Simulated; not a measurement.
# K2P2Mn2, PBE: a self-consistent calculation at fixed positions

Program: an electronic-structure code (development build), plane waves with its own PAW datasets. The cell is a slab in vacuum. It was generated, and needn't be a real material.

## Input

Lengths are in Å, energies in eV and positions fractional. Keys for the starting density, mixing and convergence are left out.

```yaml
crystal:
  lattice:
    - [4.254753, 0.0, 0.0]
    - [-0.010807, -11.434664, 0.0]
    - [0.0, 0.0, 14.488747]
  atoms:
    - { symbol: K, position: [0.465182, 0.500545, 0.094828] }
    - { symbol: K, position: [0.004878, 0.778831, 0.097284] }
    - { symbol: P, position: [0.493883, 0.973102, 0.113319] }
    - { symbol: P, position: [0.981112, 0.30582, 0.066054] }
    - { symbol: Mn, position: [0.002172, 0.082053, 0.045948] }
    - { symbol: Mn, position: [0.500023, 0.201302, 0.139843] }
kpoints:
  mp_grid: { grid: [4, 2, 1], shift: [0.0, 0.0, 0.0] }
magnetization:
  spin_polarized: false
scf:
  occupations: { method: fermi_dirac }
  lower_state_search: "off"
hamiltonian:
  pseudopotentials: { kind: paw }
  xc: pbe
basis:
  ecutwfc: 420
```

## Result

- Free energy: -12378.3670 eV per cell, -2063.0612 eV per atom (its zero depends on the PAW datasets)
- Energy extrapolated to zero smearing: -12378.0936 eV per cell
- Valence electrons: 58
- k-points at the start of the run: 6
- Spin: not polarised

Electrons near each atom are the smooth valence density's integral over a sphere (radii in Å: K 1.40, P 1.39, Mn 1.40). The spheres may overlap, only waves up to 11 Å⁻¹ are summed, and the values aren't ionic charges.

| Atom | Electrons |
|---|---|
| K 1 | 7.84 |
| K 2 | 7.84 |
| P 3 | 4.22 |
| P 4 | 4.23 |
| Mn 5 | 13.97 |
| Mn 6 | 13.96 |

Long-wave Fourier components of the smooth valence density, as its integral over the cell times exp(-iG·r), in electrons:

| h k l | d, Å | Re | Im |
|---|---|---|---|
| 0 0 1 | 14.489 | 45.8 | -30.4 |
| 0 1 0 | 11.435 | 13.3 | -16.6 |
| 0 1 1 | 8.976 | 2.01 | -17.8 |
| 0 1 -1 | 8.976 | 20.2 | -6.77 |
| 0 0 2 | 7.244 | 18.2 | -43.4 |
| 0 1 2 | 6.120 | -5.11 | -10.9 |
| 0 1 -2 | 6.120 | 17.9 | 4.50 |
| 0 2 0 | 5.717 | -2.82 | -12.4 |
| 0 2 1 | 5.318 | -5.59 | -5.29 |
| 0 2 -1 | 5.318 | 5.77 | -15.1 |
| 0 0 3 | 4.830 | -6.95 | -35.6 |
| 0 2 2 | 4.488 | -1.81 | -0.28 |
| 0 2 -2 | 4.488 | 14.3 | -10.2 |
| 0 1 3 | 4.449 | -3.80 | -2.97 |

This state isn't known to be the ground state.
